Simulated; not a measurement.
# Ag2In2Te4, PBE0: a self-consistent calculation at fixed positions

Program: an electronic-structure code (development build), plane waves with its own PAW datasets. The cell is a known structure type with other elements put in, at an estimated volume. It was generated, and needn't be a real material.

## Input

Lengths are in Å, energies in eV and positions fractional. Keys for the starting density, mixing and convergence are left out.

```yaml
crystal:
  lattice:
    - [-4.093886, 4.093886, 3.572936]
    - [4.093886, -4.093886, 3.572936]
    - [4.093886, 4.093886, -3.572936]
  atoms:
    - { symbol: Ag, position: [0.25, 0.25, 0.0] }
    - { symbol: Ag, position: [0.75, 0.75, 0.0] }
    - { symbol: In, position: [0.75, 0.25, 0.5] }
    - { symbol: In, position: [0.25, 0.75, 0.5] }
    - { symbol: Te, position: [0.68, 0.18, 0.86] }
    - { symbol: Te, position: [0.18, 0.32, 0.5] }
    - { symbol: Te, position: [0.32, 0.82, 0.14] }
    - { symbol: Te, position: [0.82, 0.68, 0.5] }
kpoints:
  mp_grid: { grid: [2, 2, 2], shift: [0, 0, 0] }
magnetization:
  spin_polarized: false
scf:
  occupations: { method: fermi_dirac, width: 0.1159 }
hamiltonian:
  pseudopotentials: { kind: paw }
  xc: pbe0
basis:
  ecutwfc: 420
```

## Result

The hybrid ran on the mesh above. Its free energy and density were then corrected to a 4×4×3 mesh, by adding the change that a PBE run showed between the two meshes.

- Free energy: -54323.3260 eV per cell, -6790.4158 eV per atom (its zero depends on the PAW datasets)
- Valence electrons: 128
- k-points at the start of the run: 4
- Spin: not polarised

Electrons near each atom are the smooth valence density's integral over a sphere (radii in Å: Ag 1.40, In 1.40, Te 1.40). The spheres may overlap, only waves up to 11 Å⁻¹ are summed, and the values aren't ionic charges.

| Atom | Electrons |
|---|---|
| Ag 1 | 17.71 |
| Ag 2 | 17.71 |
| In 3 | 11.50 |
| In 4 | 11.50 |
| Te 5 | 14.15 |
| Te 6 | 14.15 |
| Te 7 | 14.15 |
| Te 8 | 14.15 |

Long-wave Fourier components of the smooth valence density, as its integral over the cell times exp(-iG·r), in electrons:

| h k l | d, Å | Re | Im |
|---|---|---|---|
| 0 0 1 | 5.790 | 1.97 | 0.00 |
| 1 -1 0 | 5.790 | 1.97 | 0.00 |
| 1 -1 1 | 4.094 | 18.9 | 0.00 |
| 1 -1 -1 | 4.094 | 18.9 | 0.00 |
| 1 1 -1 | 3.573 | -1.92 | 0.00 |
| 1 -2 0 | 3.259 | -28.1 | 0.00 |
| 0 1 1 | 3.259 | 28.1 | 0.00 |
| 0 1 -2 | 3.259 | -28.1 | 0.00 |
| 1 0 1 | 3.259 | -28.1 | 0.00 |
| 1 0 -2 | 3.259 | 28.1 | 0.00 |
| 1 -2 1 | 3.259 | 28.1 | 0.00 |
| 2 -1 0 | 3.259 | 28.1 | 0.00 |
| 2 -1 -1 | 3.259 | -28.1 | 0.00 |
| 0 2 -1 | 3.041 | -17.2 | 0.00 |

This state isn't known to be the ground state.
